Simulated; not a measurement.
# Na2C4Ag2N4, a composed functional: a self-consistent calculation at fixed positions

Program: an electronic-structure code (development build), plane waves with its own PAW datasets. The cell is disordered. It was generated, and needn't be a real material.

## Input

Lengths are in Å, energies in eV and positions fractional. Keys for the starting density, mixing and convergence are left out.

```yaml
crystal:
  lattice:
    - [5.921694, 0.144989, -0.548138]
    - [-0.348776, 6.432909, -0.158698]
    - [0.03537, 0.540102, 6.282184]
  atoms:
    - { symbol: Na, position: [0.195112, 0.148287, 0.587562] }
    - { symbol: Na, position: [0.698645, 0.904557, 0.689579] }
    - { symbol: C, position: [0.46955, 0.224604, 0.236461] }
    - { symbol: C, position: [0.995272, 0.271677, 0.962819] }
    - { symbol: C, position: [0.402658, 0.994608, 0.995546] }
    - { symbol: C, position: [0.107388, 0.788697, 0.911833] }
    - { symbol: Ag, position: [0.423898, 0.501863, 0.904225] }
    - { symbol: Ag, position: [0.03509, 0.559402, 0.276154] }
    - { symbol: "N", position: [0.82309, 0.486362, 0.72326] }
    - { symbol: "N", position: [0.686636, 0.946796, 0.238628] }
    - { symbol: "N", position: [0.134274, 0.959015, 0.202924] }
    - { symbol: "N", position: [0.747593, 0.293927, 0.462032] }
kpoints:
  mp_grid: { grid: [3, 3, 3], shift: [0.5, 0.0, 0.0] }
magnetization:
  spin_polarized: false
scf:
  occupations: { method: fermi_dirac, width: 0.1308 }
  lower_state_search: "off"
hamiltonian:
  pseudopotentials: { kind: paw }
  xc: { exchange: { slater: 0.55, b88: 0.45 }, correlation: pbesol }
basis:
  ecutwfc: 420
```

## Result

- Free energy: -20401.5120 eV per cell, -1700.1260 eV per atom (its zero depends on the PAW datasets)
- Energy extrapolated to zero smearing: -20401.2865 eV per cell
- Valence electrons: 92
- k-points at the start of the run: 14
- Spin: not polarised

Electrons near each atom are the smooth valence density's integral over a sphere (radii in Å: Na 1.40, C 1.06, Ag 1.40, N 1.02). The spheres may overlap, only waves up to 11 Å⁻¹ are summed, and the values aren't ionic charges.

| Atom | Electrons |
|---|---|
| Na 1 | 8.17 |
| Na 2 | 8.16 |
| C 3 | 2.95 |
| C 4 | 2.87 |
| C 5 | 3.01 |
| C 6 | 2.98 |
| Ag 7 | 17.74 |
| Ag 8 | 17.70 |
| N 9 | 4.17 |
| N 10 | 4.13 |
| N 11 | 4.18 |
| N 12 | 4.18 |

Long-wave Fourier components of the smooth valence density, as its integral over the cell times exp(-iG·r), in electrons:

| h k l | d, Å | Re | Im |
|---|---|---|---|
| 0 1 0 | 6.431 | -14.3 | -1.02 |
| 0 0 1 | 6.272 | 7.96 | -1.68 |
| 1 0 0 | 5.926 | 4.82 | -6.56 |
| 0 1 1 | 4.628 | -7.50 | 8.61 |
| 1 0 -1 | 4.497 | -8.88 | 7.46 |
| 1 -1 0 | 4.407 | -0.95 | 1.37 |
| 0 1 -1 | 4.364 | -12.7 | 4.58 |
| 1 1 0 | 4.310 | -7.28 | 9.53 |
| 1 0 1 | 4.140 | -15.7 | -27.8 |
| 1 -1 -1 | 3.792 | 16.7 | -18.5 |
| 1 1 -1 | 3.587 | 5.08 | -4.40 |
| 1 1 1 | 3.518 | 23.6 | 16.4 |
| 1 -1 1 | 3.445 | -2.57 | 27.0 |
| 0 2 0 | 3.215 | 25.3 | -2.24 |

This state isn't known to be the ground state.
